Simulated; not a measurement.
# Se4Na4K4, PBE: a self-consistent calculation at fixed positions

Program: an electronic-structure code (development build), plane waves with its own PAW datasets. The cell is strained, with displaced atoms. It was generated, and needn't be a real material.

## Input

Lengths are in Å, energies in eV and positions fractional. Keys for the starting density, mixing and convergence are left out.

```yaml
crystal:
  lattice:
    - [8.129781, -0.007943, -0.004428]
    - [-0.004746, 4.83583, 0.000701]
    - [-0.004751, 0.001259, 8.690355]
  atoms:
    - { symbol: Se, position: [0.234713, 0.243703, 0.388074] }
    - { symbol: Se, position: [0.217091, 0.764306, 0.941947] }
    - { symbol: Se, position: [0.74209, 0.210949, 0.095978] }
    - { symbol: Se, position: [0.807151, 0.817838, 0.632687] }
    - { symbol: Na, position: [0.363555, 0.385354, 0.053284] }
    - { symbol: Na, position: [0.143333, 0.768188, 0.572261] }
    - { symbol: Na, position: [0.876964, 0.306262, 0.427592] }
    - { symbol: Na, position: [0.61677, 0.788561, 0.905487] }
    - { symbol: K, position: [0.456009, 0.230436, 0.728961] }
    - { symbol: K, position: [0.025969, 0.768278, 0.198807] }
    - { symbol: K, position: [0.963016, 0.284517, 0.790698] }
    - { symbol: K, position: [0.492955, 0.763783, 0.320902] }
kpoints:
  mp_grid: { grid: [3, 4, 2], shift: [0.5, 0.0, 0.5] }
magnetization:
  spin_polarized: false
scf:
  occupations: { method: fermi_dirac }
  lower_state_search: "off"
hamiltonian:
  pseudopotentials: { kind: paw }
  xc: pbe
basis:
  ecutwfc: 420
```

## Result

- Free energy: -33984.0791 eV per cell, -2832.0066 eV per atom (its zero depends on the PAW datasets)
- Energy extrapolated to zero smearing: -33984.0791 eV per cell
- Valence electrons: 136
- k-points at the start of the run: 12
- Spin: not polarised

Electrons near each atom are the smooth valence density's integral over a sphere (radii in Å: Se 1.40, Na 1.40, K 1.40). The spheres may overlap, only waves up to 11 Å⁻¹ are summed, and the values aren't ionic charges.

| Atom | Electrons |
|---|---|
| Se 1 | 15.02 |
| Se 2 | 15.08 |
| Se 3 | 14.97 |
| Se 4 | 15.04 |
| Na 5 | 8.44 |
| Na 6 | 8.30 |
| Na 7 | 8.26 |
| Na 8 | 8.29 |
| K 9 | 7.83 |
| K 10 | 7.92 |
| K 11 | 7.89 |
| K 12 | 7.84 |

Long-wave Fourier components of the smooth valence density, as the integral over the cell of the density times exp(-iG·r), in electrons:

| h k l | d, Å | Re | Im |
|---|---|---|---|
| 0 0 1 | 8.690 | 4.89 | 0.98 |
| 1 0 0 | 8.130 | 8.79 | -3.99 |
| 1 0 -1 | 5.940 | -6.62 | -1.81 |
| 1 0 1 | 5.934 | -20.7 | 2.53 |
| 0 1 0 | 4.836 | 5.93 | 2.11 |
| 0 0 2 | 4.345 | 12.3 | 1.30 |
| 0 1 1 | 4.226 | -20.2 | 8.10 |
| 0 1 -1 | 4.225 | 14.1 | -1.64 |
| 1 -1 0 | 4.160 | -3.29 | 5.29 |
| 1 1 0 | 4.153 | 5.49 | 12.5 |
| 2 0 0 | 4.065 | -26.0 | 4.35 |
| 1 0 -2 | 3.834 | -25.3 | -3.17 |
| 1 0 2 | 3.830 | 27.5 | -15.8 |
| 1 -1 -1 | 3.753 | -22.9 | -0.20 |

This state isn't known to be the ground state.
